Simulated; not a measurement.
# SLu, PBE: a self-consistent calculation at fixed positions

Program: an electronic-structure code (development build), plane waves with its own PAW datasets. The cell is a known structure type with other elements put in, at an estimated volume. It was generated, and needn't be a real material.

## Input

Lengths are in Å, energies in eV and positions fractional. Keys for the starting density, mixing and convergence are left out.

```yaml
crystal:
  lattice:
    - [0.0, 2.672279, 2.672279]
    - [2.672279, 0.0, 2.672279]
    - [2.672279, 2.672279, 0.0]
  atoms:
    - { symbol: S, position: [0.5, 0.5, 0.5] }
    - { symbol: Lu, position: [0.0, 0.0, 0.0] }
kpoints:
  mp_grid: { grid: [6, 6, 6], shift: [0.0, 0.0, 0.0] }
magnetization:
  spin_polarized: false
scf:
  occupations: { method: fermi_dirac }
  lower_state_search: "off"
hamiltonian:
  pseudopotentials: { kind: paw }
  xc: pbe
basis:
  ecutwfc: 420
```

## Result

- Free energy: -15638.1418 eV per cell, -7819.0709 eV per atom (its zero depends on the PAW datasets)
- Energy extrapolated to zero smearing: -15638.1342 eV per cell
- Valence electrons: 31
- k-points at the start of the run: 16
- Spin: not polarised

Electrons near each atom are the smooth valence density's integral over a sphere (radii in Å: S 1.32, Lu 1.40). The spheres may overlap, only waves up to 11 Å⁻¹ are summed, and the values aren't ionic charges.

| Atom | Electrons |
|---|---|
| S 1 | 5.60 |
| Lu 2 | 23.06 |

Long-wave Fourier components of the smooth valence density, as its integral over the cell times exp(-iG·r), in electrons:

| h k l | d, Å | Re | Im |
|---|---|---|---|
| 0 0 1 | 3.086 | 14.7 | 0.00 |
| 0 1 0 | 3.086 | 14.7 | 0.00 |
| 1 0 0 | 3.086 | 14.7 | 0.00 |
| 1 1 1 | 3.086 | 14.7 | 0.00 |
| 0 1 1 | 2.672 | 18.1 | 0.00 |
| 1 0 1 | 2.672 | 18.1 | 0.00 |
| 1 1 0 | 2.672 | 18.1 | 0.00 |
| 0 1 -1 | 1.890 | 12.4 | 0.00 |
| 1 0 -1 | 1.890 | 12.4 | 0.00 |
| 1 1 2 | 1.890 | 12.4 | 0.00 |
| 1 2 1 | 1.890 | 12.4 | 0.00 |
| 1 -1 0 | 1.890 | 12.4 | 0.00 |
| 2 1 1 | 1.890 | 12.4 | 0.00 |
| 0 1 2 | 1.611 | 9.51 | 0.00 |

This state isn't known to be the ground state.
